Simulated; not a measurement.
# CsS2, r2SCAN: a self-consistent calculation at fixed positions

Program: an electronic-structure code (development build), plane waves with its own PAW datasets. The cell is a crystal's, with a point defect. It was generated, and needn't be a real material.

## Input

Lengths are in Å, energies in eV and positions fractional. Keys for the starting density, mixing and convergence are left out.

```yaml
crystal:
  lattice:
    - [2.034291, 3.501739, -0.045266]
    - [-2.018676, 3.492723, 0.006697]
    - [-2.125019, 1.117891, 7.997259]
  atoms:
    - { symbol: Cs, position: [0.053292, 0.877538, 0.039455] }
    - { symbol: S, position: [0.177002, 0.604201, 0.656583] }
    - { symbol: S, position: [0.787117, 0.422054, 0.323739] }
kpoints:
  mp_grid: { grid: [5, 5, 3], shift: [0.0, 0.5, 0.0] }
magnetization:
  spin_polarized: false
scf:
  occupations: { method: gaussian, width: 0.0128 }
  lower_state_search: "off"
hamiltonian:
  pseudopotentials: { kind: paw }
  xc: r2scan
basis:
  ecutwfc: 500
```

## Result

- Free energy: -7494.8981 eV per cell, -2498.2994 eV per atom (its zero depends on the PAW datasets)
- Energy extrapolated to zero smearing: -7494.8977 eV per cell
- Valence electrons: 21
- k-points at the start of the run: 38
- Spin: not polarised

Electrons near each atom are the smooth valence density's integral over a sphere (radii in Å: Cs 1.40, S 1.32). The spheres may overlap, only waves up to 11 Å⁻¹ are summed, and the values aren't ionic charges.

| Atom | Electrons |
|---|---|
| Cs 1 | 6.70 |
| S 2 | 4.75 |
| S 3 | 4.90 |

Long-wave Fourier components of the smooth valence density, as its integral over the cell times exp(-iG·r), in electrons:

| h k l | d, Å | Re | Im |
|---|---|---|---|
| 0 0 1 | 7.975 | 1.70 | -2.18 |
| 0 0 2 | 3.988 | 0.23 | -2.59 |
| 0 1 1 | 3.471 | 3.01 | 2.00 |
| 1 1 0 | 3.466 | 4.89 | 1.60 |
| 1 0 0 | 3.462 | 5.72 | -0.96 |
| 1 0 -1 | 3.396 | -2.21 | -0.64 |
| 1 1 1 | 3.347 | -2.09 | 0.17 |
| 0 1 0 | 3.344 | -2.46 | 2.92 |
| 0 1 2 | 3.043 | 7.51 | 1.04 |
| 1 1 -1 | 3.033 | 6.22 | 1.81 |
| 1 0 1 | 2.993 | 5.79 | -1.07 |
| 1 0 -2 | 2.869 | 5.50 | 0.34 |
| 1 1 2 | 2.809 | 5.64 | 0.39 |
| 0 1 -1 | 2.803 | 5.25 | 1.55 |

This state isn't known to be the ground state.
